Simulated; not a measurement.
# PbF6Ba, PBE: a self-consistent calculation at fixed positions

Program: an electronic-structure code (development build), plane waves with its own PAW datasets. The cell is a known structure type with other elements put in, at an estimated volume. It was generated, and needn't be a real material.

## Input

Lengths are in Å, energies in eV and positions fractional. Keys for the starting density, mixing and convergence are left out.

```yaml
crystal:
  lattice:
    - [2.757286, 4.775757, 0.0]
    - [-2.757286, 4.775757, 0.0]
    - [0.0, -3.183834, 4.992402]
  atoms:
    - { symbol: Pb, position: [0.5, 0.5, 0.5] }
    - { symbol: F, position: [0.239, 0.619, 0.76] }
    - { symbol: F, position: [0.902, 0.239, 0.76] }
    - { symbol: F, position: [0.619, 0.902, 0.76] }
    - { symbol: F, position: [0.761, 0.381, 0.24] }
    - { symbol: F, position: [0.098, 0.761, 0.24] }
    - { symbol: F, position: [0.381, 0.098, 0.24] }
    - { symbol: Ba, position: [0.0, 0.0, 0.0] }
kpoints:
  mp_grid: { grid: [4, 4, 4], shift: [0.0, 0.0, 0.5] }
magnetization:
  spin_polarized: false
scf:
  occupations: { method: fermi_dirac, width: 0.0288 }
  lower_state_search: "off"
hamiltonian:
  pseudopotentials: { kind: paw }
  xc: pbe
basis:
  ecutwfc: 420
```

## Result

- Free energy: -22704.0033 eV per cell, -2838.0004 eV per atom (its zero depends on the PAW datasets)
- Energy extrapolated to zero smearing: -22704.0033 eV per cell
- Valence electrons: 66
- k-points at the start of the run: 12
- Spin: not polarised

Electrons near each atom are the smooth valence density's integral over a sphere (radii in Å: Pb 1.40, F 0.96, Ba 1.40). The spheres may overlap, only waves up to 11 Å⁻¹ are summed, and the values aren't ionic charges.

| Atom | Electrons |
|---|---|
| Pb 1 | 11.82 |
| F 2 | 6.72 |
| F 3 | 6.72 |
| F 4 | 6.72 |
| F 5 | 6.72 |
| F 6 | 6.72 |
| F 7 | 6.72 |
| Ba 8 | 8.21 |

Long-wave Fourier components of the smooth valence density, as the integral over the cell of the density times exp(-iG·r), in electrons:

| h k l | d, Å | Re | Im |
|---|---|---|---|
| 0 0 1 | 4.992 | -1.53 | 0.00 |
| 1 0 0 | 4.550 | -2.01 | 0.00 |
| 0 1 0 | 4.550 | -2.01 | 0.00 |
| 1 1 -1 | 4.550 | -2.01 | 0.00 |
| 1 0 -1 | 4.027 | 17.9 | 0.00 |
| 0 1 -1 | 4.027 | 17.9 | 0.00 |
| 1 1 0 | 4.027 | 17.9 | 0.00 |
| 0 1 1 | 2.947 | 7.99 | 0.00 |
| 1 0 1 | 2.947 | 7.99 | 0.00 |
| 1 1 -2 | 2.947 | 7.99 | 0.00 |
| 2 1 -1 | 2.757 | -5.35 | 0.00 |
| 1 2 -1 | 2.757 | -5.35 | 0.00 |
| 1 -1 0 | 2.757 | -5.35 | 0.00 |
| 0 1 -2 | 2.538 | -4.93 | 0.00 |

This state isn't known to be the ground state.
